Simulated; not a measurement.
# RbZn4As3, HSE06: a self-consistent calculation at fixed positions

Program: an electronic-structure code (development build), plane waves with its own PAW datasets. The cell is a known structure type with other elements put in, at an estimated volume. It was generated, and needn't be a real material.

## Input

Lengths are in Å, energies in eV and positions fractional. Keys for the starting density, mixing and convergence are left out.

```yaml
crystal:
  lattice:
    - [4.211048, 0.0, 0.0]
    - [0.0, 4.211048, 0.0]
    - [0.0, 0.0, 10.652322]
  atoms:
    - { symbol: Rb, position: [0.0, 0.0, 0.5] }
    - { symbol: Zn, position: [0.0, 0.5, 0.15487] }
    - { symbol: Zn, position: [0.5, 0.0, 0.15487] }
    - { symbol: Zn, position: [0.0, 0.5, 0.84513] }
    - { symbol: Zn, position: [0.5, 0.0, 0.84513] }
    - { symbol: As, position: [0.5, 0.5, 0.28373] }
    - { symbol: As, position: [0.5, 0.5, 0.71627] }
    - { symbol: As, position: [0.0, 0.0, 0.0] }
kpoints:
  mp_grid: { grid: [3, 3, 1], shift: [0, 0, 0] }
magnetization:
  spin_polarized: false
scf:
  occupations: { method: cold, width: 0.1529 }
hamiltonian:
  pseudopotentials: { kind: paw }
  xc: hse06
basis:
  ecutwfc: 420
```

## Result

The hybrid ran on the mesh above. Its free energy and density were then corrected to a 4×4×2 mesh, by adding the change that a PBE run showed between the two meshes.

- Free energy: -31120.6697 eV per cell, -3890.0837 eV per atom (its zero depends on the PAW datasets)
- Valence electrons: 102
- k-points at the start of the run: 3
- Spin: not polarised

Electrons near each atom are the smooth valence density's integral over a sphere (radii in Å: Rb 1.40, Zn 1.40, As 1.40). The spheres may overlap, only waves up to 11 Å⁻¹ are summed, and the values aren't ionic charges.

| Atom | Electrons |
|---|---|
| Rb 1 | 7.50 |
| Zn 2 | 11.20 |
| Zn 3 | 11.20 |
| Zn 4 | 11.20 |
| Zn 5 | 11.20 |
| As 6 | 14.19 |
| As 7 | 14.19 |
| As 8 | 14.27 |

Long-wave Fourier components of the smooth valence density, as its integral over the cell times exp(-iG·r), in electrons:

| h k l | d, Å | Re | Im |
|---|---|---|---|
| 0 0 1 | 10.652 | 26.1 | 0.00 |
| 0 0 2 | 5.326 | -19.6 | 0.00 |
| 0 1 0 | 4.211 | -6.47 | 0.00 |
| 1 0 0 | 4.211 | -6.47 | 0.00 |
| 0 1 1 | 3.916 | 11.2 | 0.00 |
| 0 1 -1 | 3.916 | 11.2 | 0.00 |
| 1 0 1 | 3.916 | 11.2 | 0.00 |
| 1 0 -1 | 3.916 | 11.2 | 0.00 |
| 0 0 3 | 3.551 | -16.2 | 0.00 |
| 0 1 2 | 3.303 | 34.9 | 0.00 |
| 0 1 -2 | 3.303 | 34.9 | 0.00 |
| 1 0 2 | 3.303 | 34.9 | 0.00 |
| 1 0 -2 | 3.303 | 34.9 | 0.00 |
| 1 1 0 | 2.978 | 0.75 | 0.00 |

This state isn't known to be the ground state.
